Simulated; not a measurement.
# CdSnNa2S4, r2SCAN: a self-consistent calculation at fixed positions

Program: an electronic-structure code (development build), plane waves with its own PAW datasets. The cell matches entry 7011307 of the Crystallography Open Database, at 1.000 times its volume per atom.

## Input

Lengths are in Å, energies in eV and positions fractional. Keys for the starting density, mixing and convergence are left out.

```yaml
crystal:
  lattice:
    - [4.640182, 4.709669, 0.0]
    - [4.640182, -4.709669, 0.0]
    - [4.64728, 0.0, -4.674945]
  atoms:
    - { symbol: Cd, position: [0.0054, 0.9946, 0.5] }
    - { symbol: Sn, position: [0.25505, 0.74495, 0.0] }
    - { symbol: Na, position: [0.7966, 0.2034, 0.0] }
    - { symbol: Na, position: [0.5373, 0.4627, 0.5] }
    - { symbol: S, position: [0.6156, 0.8502, 0.9741] }
    - { symbol: S, position: [0.1498, 0.3844, 0.0259] }
    - { symbol: S, position: [0.3335, 0.0803, 0.5618] }
    - { symbol: S, position: [0.9197, 0.6665, 0.4382] }
kpoints:
  mp_grid: { grid: [4, 4, 4], shift: [0.5, 0.5, 0.5] }
magnetization:
  spin_polarized: false
scf:
  occupations: { method: gaussian, width: 0.0709 }
  lower_state_search: "off"
hamiltonian:
  pseudopotentials: { kind: paw }
  xc: r2scan
basis:
  ecutwfc: 500
```

## Result

- Free energy: -20914.7562 eV per cell, -2614.3445 eV per atom (its zero depends on the PAW datasets)
- Energy extrapolated to zero smearing: -20914.7562 eV per cell
- Valence electrons: 76
- k-points at the start of the run: 20
- Spin: not polarised

Electrons near each atom are the smooth valence density's integral over a sphere (radii in Å: Cd 1.40, Sn 1.40, Na 1.40, S 1.32). The spheres may overlap, only waves up to 11 Å⁻¹ are summed, and the values aren't ionic charges.

| Atom | Electrons |
|---|---|
| Cd 1 | 18.78 |
| Sn 2 | 12.41 |
| Na 3 | 8.21 |
| Na 4 | 8.33 |
| S 5 | 5.40 |
| S 6 | 5.40 |
| S 7 | 5.40 |
| S 8 | 5.40 |

Long-wave Fourier components of the smooth valence density, as its integral over the cell times exp(-iG·r), in electrons:

| h k l | d, Å | Re | Im |
|---|---|---|---|
| 0 1 1 | 5.401 | -8.78 | 7.51 |
| 1 0 1 | 5.401 | -8.78 | -7.51 |
| 0 1 0 | 5.395 | 12.5 | 5.02 |
| 1 0 0 | 5.395 | 12.5 | -5.02 |
| 1 -1 0 | 4.710 | 7.02 | 0.28 |
| 0 0 1 | 4.675 | -5.48 | 0.00 |
| 1 1 1 | 4.640 | -5.52 | 0.00 |
| 1 -1 1 | 3.318 | -34.2 | 20.4 |
| 1 -1 -1 | 3.318 | -34.2 | 20.4 |
| 0 2 1 | 3.305 | -35.5 | 3.48 |
| 2 0 1 | 3.305 | -35.5 | -3.48 |
| 1 1 2 | 3.296 | 25.3 | 0.00 |
| 1 1 0 | 3.291 | 25.3 | 0.00 |
| 1 -2 -1 | 2.835 | -11.8 | -0.91 |

This state isn't known to be the ground state.
